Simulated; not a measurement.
# K2NiP4, r2SCAN: a self-consistent calculation at fixed positions

Program: an electronic-structure code (development build), plane waves with its own PAW datasets. The cell is a known structure type with other elements put in, then strained and with its atoms displaced. It was generated, and needn't be a real material.

## Input

Lengths are in Å, energies in eV and positions fractional. Keys for the starting density, mixing and convergence are left out.

```yaml
crystal:
  lattice:
    - [-0.020095, 4.430253, -0.093445]
    - [4.327655, -0.020095, 0.022301]
    - [2.117414, 2.357461, -7.170628]
  atoms:
    - { symbol: K, position: [0.347733, 0.348548, 0.285478] }
    - { symbol: K, position: [0.652043, 0.657478, 0.712891] }
    - { symbol: Ni, position: [0.98889, 0.997545, 0.996415] }
    - { symbol: P, position: [0.523867, 0.992233, 0.002193] }
    - { symbol: P, position: [0.983541, 0.4837, 0.007966] }
    - { symbol: P, position: [0.138737, 0.152645, 0.684342] }
    - { symbol: P, position: [0.841803, 0.855782, 0.298866] }
kpoints:
  mp_grid: { grid: [4, 4, 3], shift: [0.5, 0.5, 0.5] }
magnetization:
  spin_polarized: false
scf:
  occupations: { method: fermi_dirac }
  lower_state_search: "off"
hamiltonian:
  pseudopotentials: { kind: paw }
  xc: r2scan
basis:
  ecutwfc: 500
```

## Result

- Free energy: -11963.9762 eV per cell, -1709.1395 eV per atom (its zero depends on the PAW datasets)
- Energy extrapolated to zero smearing: -11963.9003 eV per cell
- Valence electrons: 56
- k-points at the start of the run: 24
- Spin: not polarised

Electrons near each atom are the smooth valence density's integral over a sphere (radii in Å: K 1.40, Ni 1.38, P 1.39). The spheres may overlap, only waves up to 11 Å⁻¹ are summed, and the values aren't ionic charges.

| Atom | Electrons |
|---|---|
| K 1 | 8.04 |
| K 2 | 8.01 |
| Ni 3 | 18.78 |
| P 4 | 4.57 |
| P 5 | 4.55 |
| P 6 | 4.30 |
| P 7 | 4.36 |

Long-wave Fourier components of the smooth valence density, as its integral over the cell times exp(-iG·r), in electrons:

| h k l | d, Å | Re | Im |
|---|---|---|---|
| 0 0 1 | 7.130 | 18.7 | -0.04 |
| 1 0 1 | 4.280 | 10.1 | 2.40 |
| 1 0 0 | 4.178 | 11.5 | 2.01 |
| 0 1 0 | 4.152 | 11.6 | 0.12 |
| 0 1 1 | 4.130 | 9.85 | 0.74 |
| 0 0 2 | 3.565 | 5.24 | -0.15 |
| 1 0 2 | 3.310 | 19.6 | 1.42 |
| 0 1 -1 | 3.216 | 20.1 | -0.21 |
| 0 1 2 | 3.184 | 19.3 | 0.50 |
| 1 0 -1 | 3.173 | 19.9 | 1.16 |
| 1 -1 0 | 3.108 | 24.3 | 1.71 |
| 1 1 1 | 3.081 | 23.9 | 1.63 |
| 1 -1 1 | 2.889 | 6.84 | 1.24 |
| 1 1 2 | 2.852 | 7.96 | 1.60 |

This state isn't known to be the ground state.
